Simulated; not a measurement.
# Yb3Pd3Tl3, a composed functional: a self-consistent calculation at fixed positions

Program: an electronic-structure code (development build), plane waves with its own PAW datasets. The cell is strained, with displaced atoms. It was generated, and needn't be a real material.

## Input

Lengths are in Å, energies in eV and positions fractional. Keys for the starting density, mixing and convergence are left out.

```yaml
crystal:
  lattice:
    - [3.896613, 6.815129, 0.014156]
    - [-3.923575, 6.830696, -0.00151]
    - [0.007913, 0.003688, 3.972556]
  atoms:
    - { symbol: Yb, position: [0.583277, 0.412233, 0.482061] }
    - { symbol: Yb, position: [0.410621, 0.007338, 0.516045] }
    - { symbol: Yb, position: [0.003846, 0.586815, 0.490596] }
    - { symbol: Pd, position: [0.007413, 0.995094, 0.501682] }
    - { symbol: Pd, position: [0.318772, 0.342534, 0.993809] }
    - { symbol: Pd, position: [0.656503, 0.672878, 0.015444] }
    - { symbol: Tl, position: [0.251802, 0.762384, 0.997283] }
    - { symbol: Tl, position: [0.741645, 0.003013, 0.998735] }
    - { symbol: Tl, position: [0.002183, 0.242845, 0.978903] }
kpoints:
  mp_grid: { grid: [3, 3, 5], shift: [0.5, 0.0, 0.0] }
magnetization:
  spin_polarized: false
scf:
  occupations: { method: fermi_dirac }
  lower_state_search: "off"
hamiltonian:
  pseudopotentials: { kind: paw }
  xc: { exchange: { slater: 0.15, rpw86: 0.85 }, correlation: pbe }
basis:
  ecutwfc: 420
```

## Result

- Free energy: -96742.6726 eV per cell, -10749.1858 eV per atom (its zero depends on the PAW datasets)
- Energy extrapolated to zero smearing: -96742.4658 eV per cell
- Valence electrons: 165
- k-points at the start of the run: 23
- Spin: not polarised

Electrons near each atom are the smooth valence density's integral over a sphere (radii in Å: Yb 1.40, Pd 1.40, Tl 1.40). The spheres may overlap, only waves up to 11 Å⁻¹ are summed, and the values aren't ionic charges.

| Atom | Electrons |
|---|---|
| Yb 1 | 21.98 |
| Yb 2 | 22.00 |
| Yb 3 | 21.98 |
| Pd 4 | 17.38 |
| Pd 5 | 17.27 |
| Pd 6 | 17.25 |
| Tl 7 | 11.42 |
| Tl 8 | 11.38 |
| Tl 9 | 11.40 |

Long-wave Fourier components of the smooth valence density, as its integral over the cell times exp(-iG·r), in electrons:

| h k l | d, Å | Re | Im |
|---|---|---|---|
| 1 1 0 | 6.823 | -4.48 | -0.13 |
| 0 1 0 | 6.797 | -3.05 | -0.04 |
| 1 0 0 | 6.773 | -4.60 | -3.43 |
| 0 0 1 | 3.973 | -15.9 | -0.61 |
| 1 2 0 | 3.939 | 10.0 | -19.1 |
| 2 1 0 | 3.925 | 8.80 | 19.7 |
| 1 -1 0 | 3.910 | 9.72 | -17.1 |
| 1 1 1 | 3.436 | -4.45 | -4.13 |
| 0 1 -1 | 3.433 | -6.65 | -3.98 |
| 1 0 1 | 3.433 | -2.12 | 1.32 |
| 1 1 -1 | 3.430 | -6.38 | -0.09 |
| 0 1 1 | 3.426 | -2.62 | 5.87 |
| 1 0 -1 | 3.420 | -9.12 | -0.34 |
| 2 2 0 | 3.411 | 26.2 | -3.44 |

This state isn't known to be the ground state.
